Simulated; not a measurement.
# Co2Tm4As4, PBE: a self-consistent calculation at fixed positions

Program: an electronic-structure code (development build), plane waves with its own PAW datasets. The cell is a known structure type with other elements put in, then strained and with its atoms displaced. It was generated, and needn't be a real material.

## Input

Lengths are in Å, energies in eV and positions fractional. Keys for the starting density, mixing and convergence are left out.

```yaml
crystal:
  lattice:
    - [4.070076, -0.002193, -0.007113]
    - [-2.036937, 3.516082, -0.014791]
    - [-0.023935, -0.071288, 13.568635]
  atoms:
    - { symbol: Co, position: [0.973074, 0.008928, 0.258431] }
    - { symbol: Co, position: [0.950091, 0.94138, 0.745878] }
    - { symbol: Tm, position: [0.378876, 0.693715, 0.598386] }
    - { symbol: Tm, position: [0.686648, 0.35643, 0.112936] }
    - { symbol: Tm, position: [0.26532, 0.627488, 0.881224] }
    - { symbol: Tm, position: [0.691023, 0.332983, 0.390662] }
    - { symbol: As, position: [0.01379, 0.000229, 0.007813] }
    - { symbol: As, position: [0.974374, 0.986117, 0.483953] }
    - { symbol: As, position: [0.337225, 0.681496, 0.261402] }
    - { symbol: As, position: [0.678767, 0.316895, 0.760056] }
kpoints:
  mp_grid: { grid: [5, 5, 2], shift: [0.5, 0.0, 0.5] }
magnetization:
  spin_polarized: false
scf:
  occupations: { method: fermi_dirac }
  lower_state_search: "off"
hamiltonian:
  pseudopotentials: { kind: paw }
  xc: pbe
basis:
  ecutwfc: 420
```

## Result

- Free energy: -81330.2492 eV per cell, -8133.0249 eV per atom (its zero depends on the PAW datasets)
- Energy extrapolated to zero smearing: -81329.4827 eV per cell
- Valence electrons: 186
- k-points at the start of the run: 25
- Spin: not polarised

Electrons near each atom are the smooth valence density's integral over a sphere (radii in Å: Co 1.39, Tm 1.40, As 1.40). The spheres may overlap, only waves up to 11 Å⁻¹ are summed, and the values aren't ionic charges.

| Atom | Electrons |
|---|---|
| Co 1 | 16.89 |
| Co 2 | 16.92 |
| Tm 3 | 20.94 |
| Tm 4 | 20.94 |
| Tm 5 | 20.98 |
| Tm 6 | 21.15 |
| As 7 | 14.28 |
| As 8 | 14.45 |
| As 9 | 14.41 |
| As 10 | 14.51 |

Long-wave Fourier components of the smooth valence density, as its integral over the cell times exp(-iG·r), in electrons:

| h k l | d, Å | Re | Im |
|---|---|---|---|
| 0 0 1 | 13.568 | -3.52 | -2.79 |
| 0 0 2 | 6.784 | -15.9 | 6.93 |
| 0 0 3 | 4.523 | -3.33 | -5.53 |
| 1 -1 0 | 3.524 | -1.24 | 3.38 |
| 1 0 0 | 3.521 | 11.0 | 10.8 |
| 0 1 0 | 3.515 | 2.36 | 5.16 |
| 1 0 -1 | 3.415 | -9.71 | -3.76 |
| 1 -1 1 | 3.413 | -16.2 | -8.86 |
| 0 1 -1 | 3.411 | 14.9 | -3.53 |
| 1 -1 -1 | 3.409 | 13.0 | -5.81 |
| 1 0 1 | 3.401 | 25.2 | -6.03 |
| 0 1 1 | 3.394 | -27.2 | -6.75 |
| 0 0 4 | 3.392 | 6.72 | -11.5 |
| 1 0 -2 | 3.135 | -5.89 | -16.0 |

This state isn't known to be the ground state.
